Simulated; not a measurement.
# Nb4N4, LDA: a self-consistent calculation at fixed positions

Program: an electronic-structure code (development build), plane waves with its own PAW datasets. The cell is disordered. It was generated, and needn't be a real material.

## Input

Lengths are in Å, energies in eV and positions fractional. Keys for the starting density, mixing and convergence are left out.

```yaml
crystal:
  lattice:
    - [5.052508, 0.874967, 0.514329]
    - [-0.391951, 4.218855, -0.179285]
    - [-0.553994, 0.149779, 3.883982]
  atoms:
    - { symbol: Nb, position: [0.689869, 0.973985, 0.601844] }
    - { symbol: Nb, position: [0.004175, 0.216736, 0.168624] }
    - { symbol: Nb, position: [0.218389, 0.771998, 0.578734] }
    - { symbol: Nb, position: [0.521202, 0.431807, 0.01839] }
    - { symbol: "N", position: [0.381751, 0.941254, 0.11426] }
    - { symbol: "N", position: [0.146191, 0.655994, 0.076085] }
    - { symbol: "N", position: [0.275588, 0.255272, 0.636275] }
    - { symbol: "N", position: [0.851248, 0.779648, 0.064365] }
kpoints:
  mp_grid: { grid: [4, 4, 5], shift: [0.0, 0.5, 0.5] }
magnetization:
  spin_polarized: false
scf:
  occupations: { method: gaussian, width: 0.1789 }
  lower_state_search: "off"
hamiltonian:
  pseudopotentials: { kind: paw }
  xc: lda
basis:
  ecutwfc: 420
```

## Result

- Free energy: -19263.7364 eV per cell, -2407.9671 eV per atom (its zero depends on the PAW datasets)
- Energy extrapolated to zero smearing: -19263.7026 eV per cell
- Valence electrons: 72
- k-points at the start of the run: 40
- Spin: not polarised

Electrons near each atom are the smooth valence density's integral over a sphere (radii in Å: Nb 1.40, N 1.02). The spheres may overlap, only waves up to 11 Å⁻¹ are summed, and the values aren't ionic charges.

| Atom | Electrons |
|---|---|
| Nb 1 | 11.80 |
| Nb 2 | 12.00 |
| Nb 3 | 12.31 |
| Nb 4 | 11.95 |
| N 5 | 4.97 |
| N 6 | 5.34 |
| N 7 | 4.98 |
| N 8 | 5.04 |

Long-wave Fourier components of the smooth valence density, as its integral over the cell times exp(-iG·r), in electrons:

| h k l | d, Å | Re | Im |
|---|---|---|---|
| 1 0 0 | 5.136 | -0.42 | -6.59 |
| 0 1 0 | 4.229 | 6.10 | 2.39 |
| 0 0 1 | 3.924 | 5.58 | -2.09 |
| 1 1 0 | 3.391 | 6.15 | 5.19 |
| 1 0 -1 | 3.170 | -0.80 | 9.31 |
| 1 -1 0 | 3.152 | -0.70 | 4.54 |
| 1 0 1 | 3.068 | -0.35 | -4.44 |
| 0 1 1 | 2.893 | -13.9 | -1.98 |
| 0 1 -1 | 2.860 | -5.98 | -6.26 |
| 1 1 -1 | 2.582 | 10.9 | -1.61 |
| 2 0 0 | 2.568 | -2.60 | -4.00 |
| 1 1 1 | 2.549 | -4.57 | -4.62 |
| 1 -1 -1 | 2.493 | 5.57 | -3.99 |
| 1 -1 1 | 2.422 | 7.11 | -4.99 |

This state isn't known to be the ground state.
